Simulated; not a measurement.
# Si2ThOs2, r2SCAN: a self-consistent calculation at fixed positions

Program: an electronic-structure code (development build), plane waves with its own PAW datasets. The cell matches entry 1538228 of the Crystallography Open Database, at 1.017 times its volume per atom.

## Input

Lengths are in Å, energies in eV and positions fractional. Keys for the starting density, mixing and convergence are left out.

```yaml
crystal:
  lattice:
    - [0.0, 4.213776, 0.0]
    - [4.213776, 0.0, 0.0]
    - [2.106888, 2.106888, -4.933187]
  atoms:
    - { symbol: Si, position: [0.375, 0.375, 0.25] }
    - { symbol: Si, position: [0.625, 0.625, 0.75] }
    - { symbol: Th, position: [0.0, 0.0, 0.0] }
    - { symbol: Os, position: [0.75, 0.25, 0.5] }
    - { symbol: Os, position: [0.25, 0.75, 0.5] }
kpoints:
  mp_grid: { grid: [5, 5, 4], shift: [0.5, 0.5, 0.5] }
magnetization:
  spin_polarized: false
scf:
  occupations: { method: fermi_dirac }
  lower_state_search: "off"
hamiltonian:
  pseudopotentials: { kind: paw }
  xc: r2scan
basis:
  ecutwfc: 500
```

## Result

- Free energy: -37322.0203 eV per cell, -7464.4041 eV per atom (its zero depends on the PAW datasets)
- Energy extrapolated to zero smearing: -37321.9753 eV per cell
- Valence electrons: 52
- k-points at the start of the run: 30
- Spin: not polarised

Electrons near each atom are the smooth valence density's integral over a sphere (radii in Å: Si 1.40, Th 1.40, Os 1.40). The spheres may overlap, only waves up to 11 Å⁻¹ are summed, and the values aren't ionic charges.

| Atom | Electrons |
|---|---|
| Si 1 | 4.00 |
| Si 2 | 4.00 |
| Th 3 | 8.52 |
| Os 4 | 15.11 |
| Os 5 | 15.11 |

Long-wave Fourier components of the smooth valence density, as its integral over the cell times exp(-iG·r), in electrons:

| h k l | d, Å | Re | Im |
|---|---|---|---|
| 0 0 1 | 4.933 | -18.2 | 0.00 |
| 0 1 0 | 3.875 | 3.17 | 0.00 |
| 0 1 1 | 3.875 | 3.17 | 0.00 |
| 1 0 0 | 3.875 | 3.17 | 0.00 |
| 1 0 1 | 3.875 | 3.17 | 0.00 |
| 1 1 1 | 2.980 | -12.3 | 0.00 |
| 1 -1 0 | 2.980 | -12.3 | 0.00 |
| 0 1 2 | 2.593 | 3.58 | 0.00 |
| 0 1 -1 | 2.593 | 3.57 | 0.00 |
| 1 0 2 | 2.593 | 3.58 | 0.00 |
| 1 0 -1 | 2.593 | 3.57 | 0.00 |
| 1 1 0 | 2.550 | 17.5 | 0.00 |
| 1 1 2 | 2.550 | 17.5 | 0.00 |
| 1 -1 1 | 2.550 | 17.5 | 0.00 |

This state isn't known to be the ground state.
